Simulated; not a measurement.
# O6Ba2MoV, a composed functional: a self-consistent calculation at fixed positions

Program: an electronic-structure code (development build), plane waves with its own PAW datasets. The cell is a known structure type with other elements put in, at an estimated volume. It was generated, and needn't be a real material.

## Input

Lengths are in Å, energies in eV and positions fractional. Keys for the starting density, mixing and convergence are left out.

```yaml
crystal:
  lattice:
    - [0.0, 4.05250237, 4.05250237]
    - [4.05250237, 0.0, 4.05250237]
    - [4.05250237, 4.05250237, 0.0]
  atoms:
    - { symbol: O, position: [0.736, 0.264, 0.264] }
    - { symbol: O, position: [0.264, 0.736, 0.264] }
    - { symbol: O, position: [0.264, 0.736, 0.736] }
    - { symbol: O, position: [0.736, 0.264, 0.736] }
    - { symbol: O, position: [0.264, 0.264, 0.736] }
    - { symbol: O, position: [0.736, 0.736, 0.264] }
    - { symbol: Ba, position: [0.25, 0.25, 0.25] }
    - { symbol: Ba, position: [0.75, 0.75, 0.75] }
    - { symbol: Mo, position: [0.5, 0.5, 0.5] }
    - { symbol: V, position: [0.0, 0.0, 0.0] }
kpoints:
  mp_grid: { grid: [4, 4, 4], shift: [0.0, 0.0, 0.0] }
magnetization:
  spin_polarized: false
scf:
  occupations: { method: fermi_dirac }
  lower_state_search: "off"
hamiltonian:
  pseudopotentials: { kind: paw }
  xc: { exchange: { slater: 0.62, pbe: 0.38 }, correlation: lda }
basis:
  ecutwfc: 420
```

## Result

- Free energy: -22917.5311 eV per cell, -2291.7531 eV per atom (its zero depends on the PAW datasets)
- Energy extrapolated to zero smearing: -22917.4516 eV per cell
- Valence electrons: 83
- k-points at the start of the run: 8
- Spin: not polarised

Electrons near each atom are the smooth valence density's integral over a sphere (radii in Å: O 0.95, Ba 1.40, Mo 1.40, V 1.40). The spheres may overlap, only waves up to 11 Å⁻¹ are summed, and the values aren't ionic charges.

| Atom | Electrons |
|---|---|
| O 1 | 5.72 |
| O 2 | 5.72 |
| O 3 | 5.72 |
| O 4 | 5.72 |
| O 5 | 5.72 |
| O 6 | 5.72 |
| Ba 7 | 7.42 |
| Ba 8 | 7.42 |
| Mo 9 | 13.95 |
| V 10 | 12.18 |

Long-wave Fourier components of the smooth valence density, as its integral over the cell times exp(-iG·r), in electrons:

| h k l | d, Å | Re | Im |
|---|---|---|---|
| 0 0 1 | 4.679 | -2.86 | 0.00 |
| 0 1 0 | 4.679 | -2.86 | 0.00 |
| 1 0 0 | 4.679 | -2.86 | 0.00 |
| 1 1 1 | 4.679 | -2.86 | 0.00 |
| 0 1 1 | 4.053 | 19.3 | 0.00 |
| 1 0 1 | 4.053 | 19.3 | 0.00 |
| 1 1 0 | 4.053 | 19.3 | 0.00 |
| 0 1 -1 | 2.866 | 13.0 | 0.00 |
| 1 0 -1 | 2.866 | 13.0 | 0.00 |
| 1 1 2 | 2.866 | 13.0 | 0.00 |
| 1 2 1 | 2.866 | 13.0 | 0.00 |
| 1 -1 0 | 2.866 | 13.0 | 0.00 |
| 2 1 1 | 2.866 | 13.0 | 0.00 |
| 0 1 2 | 2.444 | 1.73 | 0.00 |

This state isn't known to be the ground state.
